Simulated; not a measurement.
# Cl6Ga2, PBE: a self-consistent calculation at fixed positions

Program: an electronic-structure code (development build), plane waves with its own PAW datasets. The cell is strained, with displaced atoms. It was generated, and needn't be a real material.

## Input

Lengths are in Å, energies in eV and positions fractional. Keys for the starting density, mixing and convergence are left out.

```yaml
crystal:
  lattice:
    - [0.000702, 6.849401, 0.000251]
    - [5.969484, -3.424089, -0.000642]
    - [-1.858886, 3.4243, -5.720983]
  atoms:
    - { symbol: Cl, position: [0.749169, 0.00398, 0.022595] }
    - { symbol: Cl, position: [0.267248, 0.986384, 0.997161] }
    - { symbol: Cl, position: [0.310464, 0.174357, 0.55991] }
    - { symbol: Cl, position: [0.655423, 0.799445, 0.444308] }
    - { symbol: Cl, position: [0.182083, 0.579557, 0.206757] }
    - { symbol: Cl, position: [0.817327, 0.432704, 0.796586] }
    - { symbol: Ga, position: [0.380377, 0.930041, 0.240466] }
    - { symbol: Ga, position: [0.663558, 0.115419, 0.795036] }
kpoints:
  mp_grid: { grid: [3, 3, 3], shift: [0.0, 0.0, 0.5] }
magnetization:
  spin_polarized: false
scf:
  occupations: { method: fermi_dirac }
  lower_state_search: "off"
hamiltonian:
  pseudopotentials: { kind: paw }
  xc: pbe
basis:
  ecutwfc: 420
```

## Result

- Free energy: -14050.6372 eV per cell, -1756.3297 eV per atom (its zero depends on the PAW datasets)
- Energy extrapolated to zero smearing: -14050.6372 eV per cell
- Valence electrons: 68
- k-points at the start of the run: 14
- Spin: not polarised

Electrons near each atom are the smooth valence density's integral over a sphere (radii in Å: Cl 1.28, Ga 1.40). The spheres may overlap, only waves up to 11 Å⁻¹ are summed, and the values aren't ionic charges.

| Atom | Electrons |
|---|---|
| Cl 1 | 6.27 |
| Cl 2 | 6.24 |
| Cl 3 | 6.32 |
| Cl 4 | 6.16 |
| Cl 5 | 6.30 |
| Cl 6 | 6.44 |
| Ga 7 | 12.76 |
| Ga 8 | 12.57 |

Long-wave Fourier components of the smooth valence density, as its integral over the cell times exp(-iG·r), in electrons:

| h k l | d, Å | Re | Im |
|---|---|---|---|
| 0 0 1 | 5.721 | 7.51 | -1.13 |
| 0 1 0 | 5.678 | 24.1 | -1.46 |
| 1 0 0 | 5.595 | -15.4 | 1.31 |
| 1 -1 1 | 5.594 | -9.93 | 1.23 |
| 1 0 1 | 4.911 | -18.3 | 5.35 |
| 1 -1 0 | 4.911 | -23.4 | -0.14 |
| 0 1 -1 | 4.848 | -12.7 | 0.71 |
| 0 1 1 | 3.522 | 22.3 | -3.72 |
| 1 0 -1 | 3.460 | 20.7 | -0.07 |
| 1 -1 2 | 3.460 | 23.3 | -3.23 |
| 1 1 0 | 3.441 | -9.57 | -1.03 |
| 1 -2 1 | 3.440 | -6.36 | 0.87 |
| 2 -1 1 | 3.425 | 26.4 | -1.75 |
| 1 -1 -1 | 2.987 | -10.8 | -0.14 |

This state isn't known to be the ground state.
